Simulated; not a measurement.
# Ni2SmP2, RPBE: a self-consistent calculation at fixed positions

Program: an electronic-structure code (development build), plane waves with its own PAW datasets. The cell is strained, with displaced atoms. It was generated, and needn't be a real material.

## Input

Lengths are in Å, energies in eV and positions fractional. Keys for the starting density, mixing and convergence are left out.

```yaml
crystal:
  lattice:
    - [-0.016679, 3.969875, 0.016623]
    - [3.996446, -0.016679, 0.002831]
    - [1.986487, 1.956656, -4.729356]
  atoms:
    - { symbol: Ni, position: [0.782215, 0.232482, 0.480922] }
    - { symbol: Ni, position: [0.253934, 0.744308, 0.473609] }
    - { symbol: Sm, position: [0.003515, 0.061168, 0.982659] }
    - { symbol: P, position: [0.395055, 0.374348, 0.217978] }
    - { symbol: P, position: [0.592869, 0.584656, 0.744748] }
kpoints:
  mp_grid: { grid: [5, 5, 4], shift: [0.0, 0.5, 0.0] }
magnetization:
  spin_polarized: false
scf:
  occupations: { method: fermi_dirac, width: 0.0437 }
  lower_state_search: "off"
hamiltonian:
  pseudopotentials: { kind: paw }
  xc: rpbe
basis:
  ecutwfc: 420
```

## Result

- Free energy: -21462.0304 eV per cell, -4292.4061 eV per atom (its zero depends on the PAW datasets)
- Energy extrapolated to zero smearing: -21461.9644 eV per cell
- Valence electrons: 62
- k-points at the start of the run: 51
- Spin: not polarised

Electrons near each atom are the smooth valence density's integral over a sphere (radii in Å: Ni 1.38, Sm 1.40, P 1.39). The spheres may overlap, only waves up to 11 Å⁻¹ are summed, and the values aren't ionic charges.

| Atom | Electrons |
|---|---|
| Ni 1 | 17.88 |
| Ni 2 | 17.89 |
| Sm 3 | 13.83 |
| P 4 | 4.94 |
| P 5 | 4.95 |

Long-wave Fourier components of the smooth valence density, as the integral over the cell of the density times exp(-iG·r), in electrons:

| h k l | d, Å | Re | Im |
|---|---|---|---|
| 0 0 1 | 4.739 | -19.0 | -3.16 |
| 0 1 0 | 3.684 | 6.71 | -4.38 |
| 0 1 1 | 3.680 | 6.21 | -3.81 |
| 1 0 0 | 3.672 | 8.84 | -0.69 |
| 1 0 1 | 3.651 | 3.73 | 0.29 |
| 1 -1 0 | 2.828 | -15.2 | 7.52 |
| 1 1 1 | 2.805 | -15.7 | -4.22 |
| 1 0 -1 | 2.482 | 6.40 | -0.59 |
| 0 1 -1 | 2.480 | 5.79 | -3.20 |
| 0 1 2 | 2.477 | 7.98 | -0.74 |
| 1 0 2 | 2.462 | 11.4 | 2.29 |
| 1 -1 -1 | 2.434 | 29.7 | -6.17 |
| 1 -1 1 | 2.423 | 30.0 | 2.02 |
| 1 1 0 | 2.421 | 30.8 | -3.56 |

This state isn't known to be the ground state. Spin polarisation was switched off, and a magnetic state may lie much lower.
